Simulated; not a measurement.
# Ru2K2O8, PBE: a self-consistent calculation at fixed positions

Program: an electronic-structure code (development build), plane waves with its own PAW datasets. The cell is a slab in vacuum. It was generated, and needn't be a real material.

## Input

Lengths are in Å, energies in eV and positions fractional. Keys for the starting density, mixing and convergence are left out.

```yaml
crystal:
  lattice:
    - [5.620978, 0.0, 0.0]
    - [2.961039, 7.1929, 0.0]
    - [0.0, 0.0, 19.75581235]
  atoms:
    - { symbol: Ru, position: [0.070134, 0.877855, 0.46682018] }
    - { symbol: Ru, position: [0.350076, 0.289644, 0.53146249] }
    - { symbol: K, position: [0.643413, 0.70263, 0.59862431] }
    - { symbol: K, position: [0.780322, 0.450738, 0.4013757] }
    - { symbol: O, position: [0.382679, 0.714304, 0.4814253] }
    - { symbol: O, position: [0.335854, 0.084326, 0.57814762] }
    - { symbol: O, position: [0.865755, 0.790483, 0.41627599] }
    - { symbol: O, position: [0.489453, 0.246376, 0.44985372] }
    - { symbol: O, position: [0.030245, 0.447232, 0.52147694] }
    - { symbol: O, position: [0.075509, 0.073636, 0.42080377] }
    - { symbol: O, position: [0.548532, 0.373156, 0.58384406] }
    - { symbol: O, position: [0.926424, 0.908071, 0.55156068] }
kpoints:
  mp_grid: { grid: [4, 3, 1], shift: [0.0, 0.5, 0.0] }
magnetization:
  spin_polarized: false
scf:
  occupations: { method: fermi_dirac }
hamiltonian:
  pseudopotentials: { kind: paw }
  xc: pbe
basis:
  ecutwfc: 420
efield:
  axis: 3
  dipole_correction: true
```

## Result

- Free energy: -19364.8525 eV per cell, -1613.7377 eV per atom (its zero depends on the PAW datasets)
- Energy extrapolated to zero smearing: -19364.6678 eV per cell
- Valence electrons: 98
- k-points at the start of the run: 7
- Spin: not polarised

Electrons near each atom are the smooth valence density's integral over a sphere (radii in Å: Ru 1.40, K 1.40, O 0.95). The spheres may overlap, only waves up to 11 Å⁻¹ are summed, and the values aren't ionic charges.

| Atom | Electrons |
|---|---|
| Ru 1 | 16.29 |
| Ru 2 | 16.30 |
| K 3 | 7.81 |
| K 4 | 7.80 |
| O 5 | 5.62 |
| O 6 | 5.48 |
| O 7 | 5.51 |
| O 8 | 5.58 |
| O 9 | 5.62 |
| O 10 | 5.57 |
| O 11 | 5.53 |
| O 12 | 5.51 |

Long-wave Fourier components of the smooth valence density, as its integral over the cell times exp(-iG·r), in electrons:

| h k l | d, Å | Re | Im |
|---|---|---|---|
| 0 0 1 | 19.756 | -89.3 | -0.02 |
| 0 0 2 | 9.878 | 66.3 | 0.02 |
| 0 1 0 | 7.193 | 3.05 | -1.82 |
| 0 1 1 | 6.759 | -1.15 | 0.23 |
| 0 1 -1 | 6.759 | -5.85 | 3.93 |
| 0 0 3 | 6.585 | -36.6 | 0.02 |
| 0 1 2 | 5.815 | -0.85 | 1.25 |
| 0 1 -2 | 5.815 | 9.62 | -6.44 |
| 1 1 0 | 5.272 | 2.41 | 7.78 |
| 1 0 0 | 5.198 | 2.30 | -7.61 |
| 1 1 1 | 5.094 | -4.37 | -16.0 |
| 1 1 -1 | 5.094 | -1.00 | -2.27 |
| 1 0 1 | 5.027 | 0.09 | -1.31 |
| 1 0 -1 | 5.027 | -5.44 | 20.2 |

This state isn't known to be the ground state.
